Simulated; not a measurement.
# Ta5As4, r2SCAN: a self-consistent calculation at fixed positions

Program: an electronic-structure code (development build), plane waves with its own PAW datasets. The cell is strained, with displaced atoms. It was generated, and needn't be a real material.

## Input

Lengths are in Å, energies in eV and positions fractional. Keys for the starting density, mixing and convergence are left out.

```yaml
crystal:
  lattice:
    - [-0.002087, 0.002924, 3.392245]
    - [4.85365, -4.860445, 1.688966]
    - [4.847111, 4.851819, -1.694928]
  atoms:
    - { symbol: Ta, position: [0.970711, 0.006158, 0.007383] }
    - { symbol: As, position: [0.3066, 0.76212, 0.336082] }
    - { symbol: As, position: [0.016023, 0.661928, 0.779263] }
    - { symbol: As, position: [0.735824, 0.216424, 0.666542] }
    - { symbol: As, position: [0.983861, 0.341151, 0.233157] }
    - { symbol: Ta, position: [0.353877, 0.946587, 0.676273] }
    - { symbol: Ta, position: [0.278961, 0.34394, 0.91899] }
    - { symbol: Ta, position: [0.622833, 0.056981, 0.336644] }
    - { symbol: Ta, position: [0.750865, 0.663394, 0.075384] }
kpoints:
  mp_grid: { grid: [6, 3, 3], shift: [0.5, 0.5, 0.5] }
magnetization:
  spin_polarized: false
scf:
  occupations: { method: fermi_dirac, width: 0.0288 }
  lower_state_search: "off"
hamiltonian:
  pseudopotentials: { kind: paw }
  xc: r2scan
basis:
  ecutwfc: 500
```

## Result

- Free energy: -69183.8864 eV per cell, -7687.0985 eV per atom (its zero depends on the PAW datasets)
- Energy extrapolated to zero smearing: -69183.8810 eV per cell
- Valence electrons: 125
- k-points at the start of the run: 27
- Spin: not polarised

Electrons near each atom are the smooth valence density's integral over a sphere (radii in Å: Ta 1.40, As 1.40). The spheres may overlap, only waves up to 11 Å⁻¹ are summed, and the values aren't ionic charges.

| Atom | Electrons |
|---|---|
| Ta 1 | 11.43 |
| As 2 | 14.51 |
| As 3 | 14.57 |
| As 4 | 14.70 |
| As 5 | 14.44 |
| Ta 6 | 11.47 |
| Ta 7 | 11.47 |
| Ta 8 | 11.43 |
| Ta 9 | 11.53 |

Long-wave Fourier components of the smooth valence density, as its integral over the cell times exp(-iG·r), in electrons:

| h k l | d, Å | Re | Im |
|---|---|---|---|
| 0 1 0 | 6.871 | 9.57 | 0.01 |
| 0 0 1 | 6.859 | 10.2 | 0.23 |
| 0 1 -1 | 4.858 | -14.4 | -0.51 |
| 0 1 1 | 4.850 | -9.73 | 2.24 |
| 0 2 0 | 3.435 | -17.1 | -3.23 |
| 0 0 2 | 3.429 | -23.4 | 2.04 |
| 1 0 0 | 3.204 | 12.6 | 1.35 |
| 1 0 -1 | 3.203 | 15.2 | -0.49 |
| 1 1 -1 | 3.201 | 5.85 | 1.90 |
| 1 1 0 | 3.201 | 0.64 | 0.84 |
| 0 2 -1 | 3.073 | -4.55 | 0.07 |
| 0 1 -2 | 3.070 | 14.2 | 2.83 |
| 0 2 1 | 3.070 | 15.2 | 1.18 |
| 0 1 2 | 3.067 | -4.31 | -2.02 |

This state isn't known to be the ground state.
